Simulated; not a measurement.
# F12Tb4, PBE: a self-consistent calculation at fixed positions

Program: an electronic-structure code (development build), plane waves with its own PAW datasets. The cell matches entry 1530594 of the Crystallography Open Database, at 0.987 times its volume per atom.

## Input

Lengths are in Å, energies in eV and positions fractional. Keys for the starting density, mixing and convergence are left out.

```yaml
crystal:
  lattice:
    - [6.484257, 0.0, 0.0]
    - [0.0, 6.918333, 0.0]
    - [0.0, 0.0, 4.364653]
  atoms:
    - { symbol: F, position: [0.522, 0.25, 0.584] }
    - { symbol: F, position: [0.978, 0.75, 0.084] }
    - { symbol: F, position: [0.022, 0.25, 0.916] }
    - { symbol: F, position: [0.478, 0.75, 0.416] }
    - { symbol: Tb, position: [0.368, 0.25, 0.061] }
    - { symbol: Tb, position: [0.132, 0.75, 0.561] }
    - { symbol: Tb, position: [0.868, 0.25, 0.439] }
    - { symbol: Tb, position: [0.632, 0.75, 0.939] }
    - { symbol: F, position: [0.165, 0.066, 0.384] }
    - { symbol: F, position: [0.335, 0.934, 0.884] }
    - { symbol: F, position: [0.665, 0.434, 0.116] }
    - { symbol: F, position: [0.835, 0.566, 0.616] }
    - { symbol: F, position: [0.835, 0.934, 0.616] }
    - { symbol: F, position: [0.665, 0.066, 0.116] }
    - { symbol: F, position: [0.335, 0.566, 0.884] }
    - { symbol: F, position: [0.165, 0.434, 0.384] }
kpoints:
  mp_grid: { grid: [3, 3, 4], shift: [0.0, 0.0, 0.0] }
magnetization:
  spin_polarized: false
scf:
  occupations: { method: fermi_dirac }
  lower_state_search: "off"
hamiltonian:
  pseudopotentials: { kind: paw }
  xc: pbe
basis:
  ecutwfc: 420
```

## Result

- Free energy: -49481.7163 eV per cell, -3092.6073 eV per atom (its zero depends on the PAW datasets)
- Energy extrapolated to zero smearing: -49480.0707 eV per cell
- Valence electrons: 160
- k-points at the start of the run: 12
- Spin: not polarised

Electrons near each atom are the smooth valence density's integral over a sphere (radii in Å: F 0.96, Tb 1.40). The spheres may overlap, only waves up to 11 Å⁻¹ are summed, and the values aren't ionic charges.

| Atom | Electrons |
|---|---|
| F 1 | 6.72 |
| F 2 | 6.72 |
| F 3 | 6.72 |
| F 4 | 6.72 |
| Tb 5 | 16.75 |
| Tb 6 | 16.75 |
| Tb 7 | 16.75 |
| Tb 8 | 16.75 |
| F 9 | 6.74 |
| F 10 | 6.74 |
| F 11 | 6.74 |
| F 12 | 6.74 |
| F 13 | 6.74 |
| F 14 | 6.74 |
| F 15 | 6.74 |
| F 16 | 6.74 |

Long-wave Fourier components of the smooth valence density, as its integral over the cell times exp(-iG·r), in electrons:

| h k l | d, Å | Re | Im |
|---|---|---|---|
| 0 1 1 | 3.691 | -20.6 | 0.00 |
| 0 1 -1 | 3.691 | 20.6 | 0.00 |
| 1 0 1 | 3.621 | -30.3 | 0.00 |
| 1 0 -1 | 3.621 | -30.3 | 0.00 |
| 0 2 0 | 3.459 | -42.5 | 0.00 |
| 2 0 0 | 3.242 | -4.21 | 0.00 |
| 1 1 1 | 3.208 | -24.0 | 0.00 |
| 1 1 -1 | 3.208 | -24.0 | 0.00 |
| 1 -1 1 | 3.208 | 24.0 | 0.00 |
| 1 -1 -1 | 3.208 | 24.0 | 0.00 |
| 2 1 0 | 2.936 | 23.9 | 0.00 |
| 2 -1 0 | 2.936 | -23.9 | 0.00 |
| 2 0 1 | 2.603 | -5.57 | 0.00 |
| 2 0 -1 | 2.603 | 5.57 | 0.00 |

This state isn't known to be the ground state.
